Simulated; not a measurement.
# Si2Se2Zr2, r2SCAN: a self-consistent calculation at fixed positions

Program: an electronic-structure code (development build), plane waves with its own PAW datasets. The cell is strained, with displaced atoms. It was generated, and needn't be a real material.

## Input

Lengths are in Å, energies in eV and positions fractional. Keys for the starting density, mixing and convergence are left out.

```yaml
crystal:
  lattice:
    - [3.412947, -0.015523, 0.019404]
    - [-0.015523, 3.539799, 0.033504]
    - [0.044762, 0.077289, 8.206879]
  atoms:
    - { symbol: Si, position: [0.010307, 0.003587, 0.010391] }
    - { symbol: Si, position: [0.480542, 0.482145, 0.996673] }
    - { symbol: Se, position: [0.507598, 0.999089, 0.631997] }
    - { symbol: Se, position: [0.011357, 0.493902, 0.366684] }
    - { symbol: Zr, position: [0.480346, 0.995212, 0.268036] }
    - { symbol: Zr, position: [0.040791, 0.488349, 0.73633] }
kpoints:
  mp_grid: { grid: [5, 5, 3], shift: [0.0, 0.0, 0.0] }
magnetization:
  spin_polarized: false
scf:
  occupations: { method: fermi_dirac }
  lower_state_search: "off"
hamiltonian:
  pseudopotentials: { kind: paw }
  xc: r2scan
basis:
  ecutwfc: 500
```

## Result

- Free energy: -20630.2191 eV per cell, -3438.3698 eV per atom (its zero depends on the PAW datasets)
- Energy extrapolated to zero smearing: -20630.1883 eV per cell
- Valence electrons: 64
- k-points at the start of the run: 38
- Spin: not polarised

Electrons near each atom are the smooth valence density's integral over a sphere (radii in Å: Si 1.40, Se 1.40, Zr 1.40). The spheres may overlap, only waves up to 11 Å⁻¹ are summed, and the values aren't ionic charges.

| Atom | Electrons |
|---|---|
| Si 1 | 3.78 |
| Si 2 | 3.78 |
| Se 3 | 15.49 |
| Se 4 | 15.51 |
| Zr 5 | 10.36 |
| Zr 6 | 10.33 |

Long-wave Fourier components of the smooth valence density, as the integral over the cell of the density times exp(-iG·r), in electrons:

| h k l | d, Å | Re | Im |
|---|---|---|---|
| 0 0 1 | 8.205 | -15.6 | -0.21 |
| 0 0 2 | 4.103 | -14.0 | 0.23 |
| 0 1 0 | 3.539 | 0.04 | -0.94 |
| 1 0 0 | 3.413 | -0.19 | -3.19 |
| 0 1 1 | 3.272 | 0.06 | 4.00 |
| 0 1 -1 | 3.228 | -0.54 | -3.93 |
| 1 0 1 | 3.164 | 0.09 | -4.42 |
| 1 0 -1 | 3.139 | 0.44 | 4.71 |
| 0 0 3 | 2.735 | 20.9 | -0.02 |
| 0 1 2 | 2.705 | 0.55 | -18.4 |
| 0 1 -2 | 2.655 | -0.14 | 18.4 |
| 1 0 2 | 2.638 | 1.03 | 19.7 |
| 1 0 -2 | 2.609 | -1.19 | -16.0 |
| 1 -1 0 | 2.468 | -26.7 | 2.58 |

This state isn't known to be the ground state.
